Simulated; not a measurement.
# Zr2, a composed functional: a self-consistent calculation at fixed positions

Program: an electronic-structure code (development build), plane waves with its own PAW datasets. The cell is a known structure type with other elements put in, then strained and with its atoms displaced. It was generated, and needn't be a real material.

## Input

Lengths are in Å, energies in eV and positions fractional. Keys for the starting density, mixing and convergence are left out.

```yaml
crystal:
  lattice:
    - [2.968298, -0.037817, -0.000211]
    - [-1.5169, 2.64987, 0.052641]
    - [-0.001528, 0.439767, 22.423188]
  atoms:
    - { symbol: Zr, position: [0.395513, 0.788073, 0.243002] }
    - { symbol: Zr, position: [0.709797, 0.307715, 0.758435] }
kpoints:
  mp_grid: { grid: [5, 5, 1], shift: [0, 0, 0] }
magnetization:
  spin_polarized: false
scf:
  occupations: { method: fermi_dirac }
hamiltonian:
  pseudopotentials: { kind: paw }
  xc: { preset: r2scan0, exx: 0.132 }
basis:
  ecutwfc: 500
```

## Result

The hybrid ran on the mesh above. Its free energy and density were then corrected to a 7×7×1 mesh, by adding the change that an r2SCAN run showed between the two meshes.

- Free energy: -8385.1638 eV per cell, -4192.5819 eV per atom (its zero depends on the PAW datasets)
- Valence electrons: 24
- k-points at the start of the run: 13
- Spin: not polarised

Electrons near each atom are the smooth valence density's integral over a sphere (radii in Å: Zr 1.40). The spheres may overlap, only waves up to 11 Å⁻¹ are summed, and the values aren't ionic charges.

| Atom | Electrons |
|---|---|
| Zr 1 | 10.07 |
| Zr 2 | 10.07 |

Long-wave Fourier components of the smooth valence density, as its integral over the cell times exp(-iG·r), in electrons:

| h k l | d, Å | Re | Im |
|---|---|---|---|
| 0 0 1 | 22.410 | 1.15 | -0.01 |
| 0 0 2 | 11.205 | -22.5 | 0.20 |
| 0 0 3 | 7.470 | -3.05 | 0.04 |
| 0 0 4 | 5.603 | 18.8 | -0.34 |
| 0 0 5 | 4.482 | 4.10 | -0.09 |
| 0 0 6 | 3.735 | -14.5 | 0.39 |
| 0 0 7 | 3.201 | -4.38 | 0.14 |
| 0 0 8 | 2.801 | 10.5 | -0.38 |
| 0 1 0 | 2.629 | -0.56 | 0.17 |
| 0 1 1 | 2.623 | 9.00 | -2.84 |
| 1 -1 0 | 2.613 | -7.45 | 0.22 |
| 1 -1 -1 | 2.601 | -5.94 | 0.15 |
| 0 1 -1 | 2.599 | -9.00 | 2.75 |
| 1 -1 1 | 2.589 | 5.20 | -0.18 |

This state isn't known to be the ground state.
